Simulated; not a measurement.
# AmO2, a composed functional: a self-consistent calculation at fixed positions

Program: an electronic-structure code (development build), plane waves with its own PAW datasets. The cell matches entry 9008998 of the Crystallography Open Database, at 1.009 times its volume per atom.

## Input

Lengths are in Å, energies in eV and positions fractional. Keys for the starting density, mixing and convergence are left out.

```yaml
crystal:
  lattice:
    - [0.0, 2.696051, 2.696051]
    - [2.696051, 0.0, 2.696051]
    - [2.696051, 2.696051, 0.0]
  atoms:
    - { symbol: Am, position: [0.0, 0.0, 0.0], spin: 6.0 }
    - { symbol: O, position: [0.25, 0.25, 0.25] }
    - { symbol: O, position: [0.75, 0.75, 0.75] }
kpoints:
  mp_grid: { grid: [4, 4, 4], shift: [0, 0, 0] }
magnetization:
  spin_polarized: true
scf:
  occupations: { method: fermi_dirac }
hamiltonian:
  pseudopotentials: { kind: paw }
  xc: { exchange: pbesol, correlation: pbesol, exx: { coeff: 0.193 } }
basis:
  ecutwfc: 420
```

## Result

The hybrid ran on the mesh above. Its free energy and density were then corrected to a 6×6×6 mesh, by adding the change that a PBEsol run showed between the two meshes.

- Free energy: -16583.5528 eV per cell, -5527.8509 eV per atom (its zero depends on the PAW datasets)
- Valence electrons: 29
- Spin: collinear
- Total spin moment of the cell: about 5.0 μB

Electrons near each atom are the smooth valence density's integral over a sphere (radii in Å: Am 1.40, O 0.95). The spheres may overlap, only waves up to 11 Å⁻¹ are summed, and the values aren't ionic charges. The spin moments are the program's own, from other spheres that don't overlap.

| Atom | Electrons | Spin moment, μB |
|---|---|---|
| Am 1 | 14.29 | 4.73 |
| O 2 | 5.73 | -0.08 |
| O 3 | 5.73 | -0.08 |

Long-wave Fourier components of the smooth valence density, as the integral over the cell of the density times exp(-iG·r), in electrons:

| h k l | d, Å | Re | Im |
|---|---|---|---|
| 0 0 1 | 3.113 | 8.84 | 0.00 |
| 0 1 0 | 3.113 | 8.85 | 0.00 |
| 1 0 0 | 3.113 | 8.85 | 0.00 |
| 1 1 1 | 3.113 | 8.85 | 0.00 |
| 0 1 1 | 2.696 | -0.99 | 0.00 |
| 1 0 1 | 2.696 | -0.99 | 0.00 |
| 1 1 0 | 2.696 | -0.99 | 0.00 |
| 0 1 -1 | 1.906 | 9.72 | 0.00 |
| 1 0 -1 | 1.906 | 9.72 | 0.00 |
| 1 1 2 | 1.906 | 9.72 | 0.00 |
| 1 2 1 | 1.906 | 9.68 | 0.00 |
| 1 -1 0 | 1.906 | 9.68 | 0.00 |
| 2 1 1 | 1.906 | 9.68 | 0.00 |
| 0 1 2 | 1.626 | 2.63 | 0.00 |

This state isn't known to be the ground state. The atoms' spin moments are those before the correction to the finer mesh. An open f shell has many self-consistent states, and a run often ends in a higher one.
